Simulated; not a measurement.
# La4Sr4O8, r2SCAN: a self-consistent calculation at fixed positions

Program: an electronic-structure code (development build), plane waves with its own PAW datasets. The cell is a known structure type with other elements put in, at an estimated volume. It was generated, and needn't be a real material.

## Input

Lengths are in Å, energies in eV and positions fractional. Keys for the starting density, mixing and convergence are left out.

```yaml
crystal:
  lattice:
    - [-0.07554, 7.138097, 3.584451]
    - [5.334899, 0.0, 3.584451]
    - [5.48598, 0.0, -3.584451]
  atoms:
    - { symbol: La, position: [0.624, 0.688, 0.062] }
    - { symbol: La, position: [0.376, 0.312, 0.938] }
    - { symbol: Sr, position: [0.124, 0.438, 0.312] }
    - { symbol: Sr, position: [0.876, 0.562, 0.688] }
    - { symbol: La, position: [0.092, 0.954, 0.796] }
    - { symbol: La, position: [0.908, 0.046, 0.204] }
    - { symbol: O, position: [0.624, 0.938, 0.272] }
    - { symbol: O, position: [0.624, 0.438, 0.852] }
    - { symbol: O, position: [0.376, 0.062, 0.728] }
    - { symbol: O, position: [0.376, 0.562, 0.148] }
    - { symbol: Sr, position: [0.624, 0.188, 0.562] }
    - { symbol: Sr, position: [0.376, 0.812, 0.438] }
    - { symbol: O, position: [0.125, 0.1685, 0.0435] }
    - { symbol: O, position: [0.125, 0.7065, 0.5815] }
    - { symbol: O, position: [0.875, 0.8315, 0.9565] }
    - { symbol: O, position: [0.875, 0.2935, 0.4185] }
kpoints:
  mp_grid: { grid: [3, 4, 3], shift: [0.0, 0.5, 0.0] }
magnetization:
  spin_polarized: false
scf:
  occupations: { method: fermi_dirac, width: 0.0264 }
  lower_state_search: "off"
hamiltonian:
  pseudopotentials: { kind: paw }
  xc: r2scan
basis:
  ecutwfc: 500
```

## Result

- Free energy: -43852.6953 eV per cell, -2740.7935 eV per atom (its zero depends on the PAW datasets)
- Energy extrapolated to zero smearing: -43852.6880 eV per cell
- Valence electrons: 132
- k-points at the start of the run: 18
- Spin: not polarised

Electrons near each atom are the smooth valence density's integral over a sphere (radii in Å: La 1.40, Sr 1.40, O 0.95). The spheres may overlap, only waves up to 11 Å⁻¹ are summed, and the values aren't ionic charges.

| Atom | Electrons |
|---|---|
| La 1 | 8.33 |
| La 2 | 8.33 |
| Sr 3 | 8.18 |
| Sr 4 | 8.18 |
| La 5 | 8.38 |
| La 6 | 8.38 |
| O 7 | 5.66 |
| O 8 | 5.66 |
| O 9 | 5.66 |
| O 10 | 5.66 |
| Sr 11 | 8.17 |
| Sr 12 | 8.17 |
| O 13 | 5.70 |
| O 14 | 5.70 |
| O 15 | 5.70 |
| O 16 | 5.70 |

Long-wave Fourier components of the smooth valence density, as its integral over the cell times exp(-iG·r), in electrons:

| h k l | d, Å | Re | Im |
|---|---|---|---|
| 1 0 0 | 7.138 | 2.16 | 0.00 |
| 0 0 1 | 5.559 | 5.43 | 0.00 |
| 1 0 -1 | 5.559 | -5.43 | 0.00 |
| 0 1 0 | 5.468 | 3.31 | 0.00 |
| 1 1 0 | 5.468 | 3.30 | 0.00 |
| 1 -1 -1 | 4.311 | 2.13 | 0.00 |
| 1 1 1 | 4.311 | -2.13 | 0.00 |
| 1 0 1 | 3.737 | -1.80 | 0.00 |
| 2 0 -1 | 3.737 | 1.80 | 0.00 |
| 1 -1 0 | 3.709 | 3.03 | 0.00 |
| 2 1 0 | 3.709 | 3.04 | 0.00 |
| 2 0 0 | 3.569 | 4.90 | 0.00 |
| 2 1 -1 | 3.203 | 0.96 | 0.00 |
| 0 1 -1 | 3.203 | -0.97 | 0.00 |

This state isn't known to be the ground state.
